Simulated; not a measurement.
# TiSb, PBE +U: a self-consistent calculation at fixed positions

Program: an electronic-structure code (development build), plane waves with its own PAW datasets. The cell is a known structure type with other elements put in, at an estimated volume. It was generated, and needn't be a real material.

## Input

Lengths are in Å, energies in eV and positions fractional. Keys for the starting density, mixing and convergence are left out.

```yaml
crystal:
  lattice:
    - [0.0, 2.77531825, 2.77531825]
    - [2.77531825, 0.0, 2.77531825]
    - [2.77531825, 2.77531825, 0.0]
  atoms:
    - { symbol: Ti, position: [0.0, 0.0, 0.0], spin: 1.0 }
    - { symbol: Sb, position: [0.5, 0.5, 0.5] }
kpoints:
  mp_grid: { grid: [6, 6, 6], shift: [0.0, 0.0, 0.0] }
magnetization:
  spin_polarized: true
scf:
  occupations: { method: fermi_dirac, width: 0.0175 }
hamiltonian:
  pseudopotentials: { kind: paw }
  xc: pbe
  hubbard:
    projectors: all-electron-ortho-atomic
    sites: [{ species: Ti, l: d, u_eff: 2.15 }]
basis:
  ecutwfc: 420
```

## Result

- Free energy: -8982.6968 eV per cell, -4491.3484 eV per atom (its zero depends on the PAW datasets)
- Energy extrapolated to zero smearing: -8982.6965 eV per cell
- Valence electrons: 27
- k-points at the start of the run: 112 (the crystal's symmetry wasn't imposed)
- Spin: collinear
- Total spin moment of the cell: about 0.9 μB

Electrons near each atom are the smooth valence density's integral over a sphere (radii in Å: Ti 1.40, Sb 1.40). The spheres may overlap, only waves up to 11 Å⁻¹ are summed, and the values aren't ionic charges. The spin moments are the program's own, from other spheres that don't overlap.

| Atom | Electrons | Spin moment, μB |
|---|---|---|
| Ti 1 | 10.84 | 0.86 |
| Sb 2 | 13.43 | -0.05 |

Eigenvalues of the Hubbard occupation matrices (spin up; spin down):

- Ti 1 3d: 0.14 0.20 0.34 0.39 0.90; 0.08 0.11 0.12 0.30 0.31

Long-wave Fourier components of the smooth valence density, as the integral over the cell of the density times exp(-iG·r), in electrons:

| h k l | d, Å | Re | Im |
|---|---|---|---|
| 0 0 1 | 3.205 | -1.75 | 0.00 |
| 0 1 0 | 3.205 | -1.80 | 0.00 |
| 1 0 0 | 3.205 | -1.75 | 0.00 |
| 1 1 1 | 3.205 | -1.80 | 0.00 |
| 0 1 1 | 2.775 | 15.1 | 0.00 |
| 1 0 1 | 2.775 | 15.1 | 0.00 |
| 1 1 0 | 2.775 | 15.1 | 0.00 |
| 1 2 1 | 1.962 | 10.3 | 0.00 |
| 2 1 1 | 1.962 | 10.4 | 0.00 |
| 0 1 -1 | 1.962 | 10.4 | 0.00 |
| 1 0 -1 | 1.962 | 10.6 | 0.00 |
| 1 1 2 | 1.962 | 10.4 | 0.00 |
| 1 -1 0 | 1.962 | 10.4 | 0.00 |
| 0 1 2 | 1.674 | -0.73 | 0.00 |

This state isn't known to be the ground state.
